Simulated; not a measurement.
# Yb4Pt4, PBE +U: a self-consistent calculation at fixed positions

Program: an electronic-structure code (development build), plane waves with its own PAW datasets. The cell matches entry 1523928 of the Crystallography Open Database, at 1.036 times its volume per atom.

## Input

Lengths are in Å, energies in eV and positions fractional. Keys for the starting density, mixing and convergence are left out.

```yaml
crystal:
  lattice:
    - [6.88620486, 0.0, 0.0]
    - [0.0, 4.46869664, 0.0]
    - [0.0, 0.0, 5.55753668]
  atoms:
    - { symbol: Yb, position: [0.185, 0.25, 0.144], spin: 1.0 }
    - { symbol: Yb, position: [0.315, 0.75, 0.644], spin: -1.0 }
    - { symbol: Yb, position: [0.685, 0.25, 0.356], spin: 1.0 }
    - { symbol: Yb, position: [0.815, 0.75, 0.856], spin: -1.0 }
    - { symbol: Pt, position: [0.04, 0.25, 0.653], spin: 0.0 }
    - { symbol: Pt, position: [0.46, 0.75, 0.153], spin: 0.0 }
    - { symbol: Pt, position: [0.54, 0.25, 0.847], spin: 0.0 }
    - { symbol: Pt, position: [0.96, 0.75, 0.347], spin: 0.0 }
kpoints:
  mp_grid: { grid: [3, 4, 3], shift: [0.5, 0.5, 0.0] }
magnetization:
  spin_polarized: true
scf:
  occupations: { method: fermi_dirac, width: 0.0111 }
hamiltonian:
  pseudopotentials: { kind: paw }
  xc: pbe
  hubbard:
    projectors: all-electron-ortho-atomic
    sites: [{ species: Yb, l: f, u_eff: 4.39 }]
basis:
  ecutwfc: 420
```

## Result

- Free energy: -105277.8128 eV per cell, -13159.7266 eV per atom (its zero depends on the PAW datasets)
- Energy extrapolated to zero smearing: -105277.8106 eV per cell
- Valence electrons: 168
- k-points at the start of the run: 18 (the crystal's symmetry wasn't imposed)
- Spin: collinear
- Total spin moment of the cell: about 0.4 μB

Electrons near each atom are the smooth valence density's integral over a sphere (radii in Å: Yb 1.40, Pt 1.40). The spheres may overlap, only waves up to 11 Å⁻¹ are summed, and the values aren't ionic charges. The spin moments are the program's own, from other spheres that don't overlap.

| Atom | Electrons | Spin moment, μB |
|---|---|---|
| Yb 1 | 22.15 | 0.33 |
| Yb 2 | 22.23 | 0.02 |
| Yb 3 | 22.23 | 0.02 |
| Yb 4 | 22.23 | 0.03 |
| Pt 5 | 17.05 | 0.01 |
| Pt 6 | 17.05 | 0.01 |
| Pt 7 | 17.05 | 0.00 |
| Pt 8 | 17.05 | 0.01 |

Long-wave Fourier components of the smooth valence density, as its integral over the cell times exp(-iG·r), in electrons:

| h k l | d, Å | Re | Im |
|---|---|---|---|
| 1 0 0 | 6.886 | -0.02 | 0.03 |
| 0 0 1 | 5.558 | -0.02 | 0.04 |
| 0 1 0 | 4.469 | 0.00 | 0.06 |
| 1 0 1 | 4.325 | -11.8 | 0.05 |
| 1 0 -1 | 4.325 | -11.9 | 0.02 |
| 1 1 0 | 3.749 | 0.07 | 0.03 |
| 1 -1 0 | 3.749 | -0.07 | -0.03 |
| 0 1 1 | 3.482 | -15.7 | 0.04 |
| 0 1 -1 | 3.482 | 15.7 | 0.04 |
| 2 0 0 | 3.443 | -5.86 | 0.05 |
| 1 1 1 | 3.108 | -31.8 | -0.04 |
| 1 1 -1 | 3.108 | -31.8 | 0.08 |
| 1 -1 1 | 3.108 | 31.8 | 0.04 |
| 1 -1 -1 | 3.108 | 31.8 | -0.08 |

This state isn't known to be the ground state.
